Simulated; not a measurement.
# Br8Ta2, PBEsol: a self-consistent calculation at fixed positions

Program: an electronic-structure code (development build), plane waves with its own PAW datasets. The cell is a known structure type with other elements put in, at an estimated volume. It was generated, and needn't be a real material.

## Input

Lengths are in Å, energies in eV and positions fractional. Keys for the starting density, mixing and convergence are left out.

```yaml
crystal:
  lattice:
    - [0.0, 7.205158, 0.0]
    - [6.326714, -3.602579, 0.0]
    - [-0.583889, 3.602579, -6.484238]
  atoms:
    - { symbol: Br, position: [0.1871, 0.2105, 0.8363] }
    - { symbol: Br, position: [0.8129, 0.7895, 0.1637] }
    - { symbol: Br, position: [0.2871, 0.7597, 0.1855] }
    - { symbol: Br, position: [0.7129, 0.2403, 0.8145] }
    - { symbol: Br, position: [0.2792, 0.7443, 0.6983] }
    - { symbol: Br, position: [0.2332, 0.2557, 0.3017] }
    - { symbol: Br, position: [0.7208, 0.2557, 0.3017] }
    - { symbol: Br, position: [0.7668, 0.7443, 0.6983] }
    - { symbol: Ta, position: [0.27974, 0.0, 0.0] }
    - { symbol: Ta, position: [0.72026, 0.0, 0.0] }
kpoints:
  mp_grid: { grid: [3, 3, 3], shift: [0.0, 0.5, 0.5] }
magnetization:
  spin_polarized: false
scf:
  occupations: { method: fermi_dirac }
  lower_state_search: "off"
hamiltonian:
  pseudopotentials: { kind: paw }
  xc: pbesol
total_charge: 2
basis:
  ecutwfc: 420
```

## Result

- Free energy: -41522.2913 eV per cell, -4152.2291 eV per atom (its zero depends on the PAW datasets)
- Energy extrapolated to zero smearing: -41522.1955 eV per cell
- Valence electrons: 80
- k-points at the start of the run: 10
- Spin: not polarised

Electrons near each atom are the smooth valence density's integral over a sphere (radii in Å: Br 1.40, Ta 1.40). The spheres may overlap, only waves up to 11 Å⁻¹ are summed, and the values aren't ionic charges.

| Atom | Electrons |
|---|---|
| Br 1 | 5.99 |
| Br 2 | 5.99 |
| Br 3 | 6.03 |
| Br 4 | 6.03 |
| Br 5 | 5.99 |
| Br 6 | 5.99 |
| Br 7 | 5.99 |
| Br 8 | 5.99 |
| Ta 9 | 11.00 |
| Ta 10 | 11.00 |

Long-wave Fourier components of the smooth valence density, as its integral over the cell times exp(-iG·r), in electrons:

| h k l | d, Å | Re | Im |
|---|---|---|---|
| 0 0 1 | 6.484 | 24.6 | 0.00 |
| 0 1 0 | 6.301 | 24.1 | 0.00 |
| 1 0 0 | 5.735 | -2.99 | 0.00 |
| 1 -1 1 | 5.735 | -2.99 | 0.00 |
| 1 0 1 | 5.538 | -3.42 | 0.00 |
| 1 -1 0 | 5.538 | -3.42 | 0.00 |
| 0 1 -1 | 4.736 | 21.9 | 0.00 |
| 0 1 1 | 4.329 | 17.3 | 0.00 |
| 1 0 -1 | 3.633 | -1.12 | 0.00 |
| 1 -1 2 | 3.633 | -1.12 | 0.00 |
| 2 -1 1 | 3.603 | -14.2 | 0.00 |
| 1 1 0 | 3.567 | -1.81 | 0.00 |
| 1 -2 1 | 3.567 | -1.81 | 0.00 |
| 1 0 2 | 3.484 | -1.62 | 0.00 |

This state isn't known to be the ground state.
